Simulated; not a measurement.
# VF3K, CAM-B3LYP: a self-consistent calculation at fixed positions

Program: an electronic-structure code (development build), plane waves with its own PAW datasets. The cell is strained, with displaced atoms. It was generated, and needn't be a real material.

## Input

Lengths are in Å, energies in eV and positions fractional. Keys for the starting density, mixing and convergence are left out.

```yaml
crystal:
  lattice:
    - [4.213955, -0.004299, 0.027186]
    - [-0.004299, 4.311176, 0.04821]
    - [0.027186, 0.04821, 4.139845]
  atoms:
    - { symbol: V, position: [0.498702, 0.483826, 0.487723], spin: 2.0 }
    - { symbol: F, position: [0.51022, 0.501907, 0.056129] }
    - { symbol: F, position: [0.022974, 0.492949, 0.542723] }
    - { symbol: F, position: [0.450475, 0.053391, 0.524462] }
    - { symbol: K, position: [0.018421, 0.017025, 0.967059] }
kpoints:
  mp_grid: { grid: [4, 4, 4], shift: [0, 0, 0] }
magnetization:
  spin_polarized: true
scf:
  occupations: { method: fermi_dirac }
hamiltonian:
  pseudopotentials: { kind: paw }
  xc: cam_b3lyp
basis:
  ecutwfc: 420
```

## Result

- Free energy: -6899.6396 eV per cell, -1379.9279 eV per atom (its zero depends on the PAW datasets)
- Energy extrapolated to zero smearing: -6899.6396 eV per cell
- Valence electrons: 43
- k-points at the start of the run: 36
- Spin: collinear
- Total spin moment of the cell: about 3.0 μB

Electrons near each atom are the smooth valence density's integral over a sphere (radii in Å: V 1.40, F 0.96, K 1.40). The spheres may overlap, only waves up to 11 Å⁻¹ are summed, and the values aren't ionic charges. The spin moments are the program's own, from other spheres that don't overlap.

| Atom | Electrons | Spin moment, μB |
|---|---|---|
| V 1 | 12.78 | 1.99 |
| F 2 | 6.82 | 0.05 |
| F 3 | 6.76 | 0.03 |
| F 4 | 6.79 | 0.04 |
| K 5 | 7.82 | 0.00 |

Long-wave Fourier components of the smooth valence density, as its integral over the cell times exp(-iG·r), in electrons:

| h k l | d, Å | Re | Im |
|---|---|---|---|
| 0 1 0 | 4.310 | -10.3 | -4.03 |
| 1 0 0 | 4.214 | -9.71 | -3.28 |
| 0 0 1 | 4.139 | -10.1 | 1.02 |
| 0 1 1 | 3.020 | 8.64 | 5.41 |
| 1 -1 0 | 3.017 | 9.09 | -3.46 |
| 1 1 0 | 3.010 | 7.75 | 0.08 |
| 1 0 1 | 2.972 | 8.64 | 6.52 |
| 0 1 -1 | 2.952 | 7.69 | -0.48 |
| 1 0 -1 | 2.934 | 7.16 | -1.92 |
| 1 1 1 | 2.464 | 10.8 | -6.11 |
| 1 -1 -1 | 2.446 | 9.70 | 5.71 |
| 1 -1 1 | 2.430 | 9.77 | -0.85 |
| 1 1 -1 | 2.405 | 10.5 | 0.86 |
| 0 2 0 | 2.155 | 21.6 | -1.89 |

This state isn't known to be the ground state. A hybrid can settle in a wrong state on a partly filled d or f shell, so these values are doubtful.
